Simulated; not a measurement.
# F6NiCs2, PBEsol +U: a self-consistent calculation at fixed positions

Program: an electronic-structure code (development build), plane waves with its own PAW datasets. The cell is a known structure type with other elements put in, at an estimated volume. It was generated, and needn't be a real material.

## Input

Lengths are in Å, energies in eV and positions fractional. Keys for the starting density, mixing and convergence are left out.

```yaml
crystal:
  lattice:
    - [0.0, 4.511801, 4.511801]
    - [4.511801, 0.0, 4.511801]
    - [4.511801, 4.511801, 0.0]
  atoms:
    - { symbol: F, position: [0.808, 0.192, 0.192] }
    - { symbol: F, position: [0.192, 0.808, 0.192] }
    - { symbol: F, position: [0.192, 0.808, 0.808] }
    - { symbol: F, position: [0.808, 0.192, 0.808] }
    - { symbol: F, position: [0.192, 0.192, 0.808] }
    - { symbol: F, position: [0.808, 0.808, 0.192] }
    - { symbol: Ni, position: [0.0, 0.0, 0.0] }
    - { symbol: Cs, position: [0.25, 0.25, 0.25] }
    - { symbol: Cs, position: [0.75, 0.75, 0.75] }
kpoints:
  mp_grid: { grid: [4, 4, 4], shift: [0.0, 0.0, 0.0] }
magnetization:
  spin_polarized: true
scf:
  occupations: { method: gaussian, width: 0.2261 }
hamiltonian:
  pseudopotentials: { kind: paw }
  xc: pbesol
  hubbard:
    projectors: all-electron-ortho-atomic
    sites: [{ species: Ni, l: d, u_eff: 5.07 }]
    double_counting: amf
basis:
  ecutwfc: 420
```

## Result

- Free energy: -21784.1526 eV per cell, -2420.4614 eV per atom (its zero depends on the PAW datasets)
- Energy extrapolated to zero smearing: -21784.1526 eV per cell
- Valence electrons: 78
- k-points at the start of the run: 8
- Spin: collinear, with every site's spin moment under 0.01 μB

Electrons near each atom are the smooth valence density's integral over a sphere (radii in Å: F 0.96, Ni 1.38, Cs 1.40). The spheres may overlap, only waves up to 11 Å⁻¹ are summed, and the values aren't ionic charges.

| Atom | Electrons |
|---|---|
| F 1 | 6.72 |
| F 2 | 6.72 |
| F 3 | 6.72 |
| F 4 | 6.72 |
| F 5 | 6.72 |
| F 6 | 6.72 |
| Ni 7 | 20.71 |
| Cs 8 | 6.68 |
| Cs 9 | 6.68 |

Eigenvalues of the Hubbard occupation matrices (spin up; spin down):

- Ni 7 3d: 0.45 0.45 1.00 1.00 1.00; 0.45 0.45 1.00 1.00 1.00

Long-wave Fourier components of the smooth valence density, as its integral over the cell times exp(-iG·r), in electrons:

| h k l | d, Å | Re | Im |
|---|---|---|---|
| 0 0 1 | 5.210 | 29.8 | 0.00 |
| 0 1 0 | 5.210 | 29.8 | 0.00 |
| 1 0 0 | 5.210 | 29.8 | 0.00 |
| 1 1 1 | 5.210 | 29.8 | 0.00 |
| 0 1 1 | 4.512 | 20.5 | 0.00 |
| 1 0 1 | 4.512 | 20.5 | 0.00 |
| 1 1 0 | 4.512 | 20.5 | 0.00 |
| 0 1 -1 | 3.190 | 14.7 | 0.00 |
| 1 0 -1 | 3.190 | 14.7 | 0.00 |
| 1 1 2 | 3.190 | 14.7 | 0.00 |
| 1 2 1 | 3.190 | 14.7 | 0.00 |
| 1 -1 0 | 3.190 | 14.7 | 0.00 |
| 2 1 1 | 3.190 | 14.7 | 0.00 |
| 0 1 2 | 2.721 | 10.7 | 0.00 |

This state isn't known to be the ground state.
